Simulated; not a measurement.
# F12Ti2Rb4K2, r2SCAN: a self-consistent calculation at fixed positions

Program: an electronic-structure code (development build), plane waves with its own PAW datasets. The cell is disordered. It was generated, and needn't be a real material.

## Input

Lengths are in Å, energies in eV and positions fractional. Keys for the starting density, mixing and convergence are left out.

```yaml
crystal:
  lattice:
    - [7.109196, 0.169797, -0.06161]
    - [-0.432051, 7.553821, 0.001515]
    - [0.842812, -0.107834, 7.193404]
  atoms:
    - { symbol: F, position: [0.562943, 0.838356, 0.848513] }
    - { symbol: F, position: [0.960542, 0.497244, 0.922862] }
    - { symbol: F, position: [0.452084, 0.700272, 0.078479] }
    - { symbol: F, position: [0.91587, 0.340555, 0.573444] }
    - { symbol: F, position: [0.323644, 0.996231, 0.096975] }
    - { symbol: F, position: [0.092296, 0.625079, 0.774216] }
    - { symbol: F, position: [0.433077, 0.649046, 0.831721] }
    - { symbol: F, position: [0.030382, 0.342702, 0.763297] }
    - { symbol: F, position: [0.639228, 0.251235, 0.868146] }
    - { symbol: F, position: [0.301919, 0.767158, 0.384648] }
    - { symbol: F, position: [0.50134, 0.842652, 0.259531] }
    - { symbol: F, position: [0.548424, 0.727683, 0.637578] }
    - { symbol: Ti, position: [0.018862, 0.045469, 0.236591] }
    - { symbol: Ti, position: [0.774196, 0.777742, 0.061607] }
    - { symbol: Rb, position: [0.32829, 0.437737, 0.512085] }
    - { symbol: Rb, position: [0.903278, 0.679245, 0.477462] }
    - { symbol: Rb, position: [0.629068, 0.067095, 0.556145] }
    - { symbol: Rb, position: [0.282341, 0.36519, 0.016195] }
    - { symbol: K, position: [0.735072, 0.357385, 0.178722] }
    - { symbol: K, position: [0.134757, 0.018842, 0.718451] }
kpoints:
  mp_grid: { grid: [3, 3, 3], shift: [0.0, 0.5, 0.5] }
magnetization:
  spin_polarized: false
scf:
  occupations: { method: cold, width: 0.0266 }
  lower_state_search: "off"
hamiltonian:
  pseudopotentials: { kind: paw }
  xc: r2scan
basis:
  ecutwfc: 500
```

## Result

- Free energy: -30902.0015 eV per cell, -1545.1001 eV per atom (its zero depends on the PAW datasets)
- Energy extrapolated to zero smearing: -30902.0015 eV per cell
- Valence electrons: 162
- k-points at the start of the run: 14
- Spin: not polarised

Electrons near each atom are the smooth valence density's integral over a sphere (radii in Å: F 0.96, Ti 1.40, Rb 1.40, K 1.40). The spheres may overlap, only waves up to 11 Å⁻¹ are summed, and the values aren't ionic charges.

| Atom | Electrons |
|---|---|
| F 1 | 6.72 |
| F 2 | 6.69 |
| F 3 | 6.60 |
| F 4 | 6.65 |
| F 5 | 6.62 |
| F 6 | 6.69 |
| F 7 | 6.62 |
| F 8 | 6.73 |
| F 9 | 6.69 |
| F 10 | 6.68 |
| F 11 | 6.64 |
| F 12 | 6.69 |
| Ti 13 | 10.47 |
| Ti 14 | 10.33 |
| Rb 15 | 7.47 |
| Rb 16 | 7.50 |
| Rb 17 | 7.49 |
| Rb 18 | 7.50 |
| K 19 | 7.88 |
| K 20 | 7.82 |

Long-wave Fourier components of the smooth valence density, as the integral over the cell of the density times exp(-iG·r), in electrons:

| h k l | d, Å | Re | Im |
|---|---|---|---|
| 0 1 0 | 7.561 | -4.55 | 19.1 |
| 0 0 1 | 7.200 | 13.3 | 10.5 |
| 1 0 0 | 7.067 | -4.43 | -0.36 |
| 1 0 1 | 5.336 | -5.85 | 6.52 |
| 0 1 -1 | 5.261 | -7.39 | 20.6 |
| 1 -1 0 | 5.245 | -11.1 | 24.0 |
| 0 1 1 | 5.168 | 3.65 | -15.0 |
| 1 1 0 | 5.084 | -6.04 | -24.0 |
| 1 0 -1 | 4.794 | -9.17 | -2.01 |
| 1 -1 1 | 4.437 | -3.69 | -13.7 |
| 1 1 1 | 4.286 | -12.9 | -17.4 |
| 1 -1 -1 | 4.066 | 16.9 | 9.36 |
| 1 1 -1 | 4.032 | -2.68 | 5.31 |
| 0 2 0 | 3.780 | -15.3 | 10.8 |

This state isn't known to be the ground state.
